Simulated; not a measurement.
# TbSi2Ag2, PBE: a self-consistent calculation at fixed positions

Program: an electronic-structure code (development build), plane waves with its own PAW datasets. The cell matches entry 1509718 of the Crystallography Open Database, at 1.032 times its volume per atom.

## Input

Lengths are in Å, energies in eV and positions fractional. Keys for the starting density, mixing and convergence are left out.

```yaml
crystal:
  lattice:
    - [0.0, 4.173594, 0.0]
    - [4.173594, 0.0, 0.0]
    - [2.086797, 2.086797, -5.417951]
  atoms:
    - { symbol: Tb, position: [0.0, 0.0, 0.0] }
    - { symbol: Si, position: [0.3963, 0.3963, 0.2074] }
    - { symbol: Si, position: [0.6037, 0.6037, 0.7926] }
    - { symbol: Ag, position: [0.75, 0.25, 0.5] }
    - { symbol: Ag, position: [0.25, 0.75, 0.5] }
kpoints:
  mp_grid: { grid: [5, 5, 4], shift: [0.5, 0.5, 0.5] }
magnetization:
  spin_polarized: false
scf:
  occupations: { method: fermi_dirac }
  lower_state_search: "off"
hamiltonian:
  pseudopotentials: { kind: paw }
  xc: pbe
basis:
  ecutwfc: 420
```

## Result

- Free energy: -26393.4639 eV per cell, -5278.6928 eV per atom (its zero depends on the PAW datasets)
- Energy extrapolated to zero smearing: -26393.0370 eV per cell
- Valence electrons: 65
- k-points at the start of the run: 30
- Spin: not polarised

Electrons near each atom are the smooth valence density's integral over a sphere (radii in Å: Tb 1.40, Si 1.40, Ag 1.40). The spheres may overlap, only waves up to 11 Å⁻¹ are summed, and the values aren't ionic charges.

| Atom | Electrons |
|---|---|
| Tb 1 | 16.82 |
| Si 2 | 3.51 |
| Si 3 | 3.51 |
| Ag 4 | 18.22 |
| Ag 5 | 18.22 |

Long-wave Fourier components of the smooth valence density, as its integral over the cell times exp(-iG·r), in electrons:

| h k l | d, Å | Re | Im |
|---|---|---|---|
| 0 0 1 | 5.418 | -15.8 | 0.00 |
| 0 1 0 | 3.895 | 10.7 | 0.00 |
| 0 1 1 | 3.895 | 10.7 | 0.00 |
| 1 0 0 | 3.895 | 10.7 | 0.00 |
| 1 0 1 | 3.895 | 10.7 | 0.00 |
| 1 1 1 | 2.951 | -11.5 | 0.00 |
| 1 -1 0 | 2.951 | -11.5 | 0.00 |
| 0 1 2 | 2.731 | 11.3 | 0.00 |
| 0 1 -1 | 2.731 | 11.3 | 0.00 |
| 1 0 2 | 2.731 | 11.3 | 0.00 |
| 1 0 -1 | 2.731 | 11.3 | 0.00 |
| 0 0 2 | 2.709 | 32.7 | 0.00 |
| 1 1 0 | 2.592 | 33.0 | 0.00 |
| 1 1 2 | 2.592 | 33.0 | 0.00 |

This state isn't known to be the ground state.
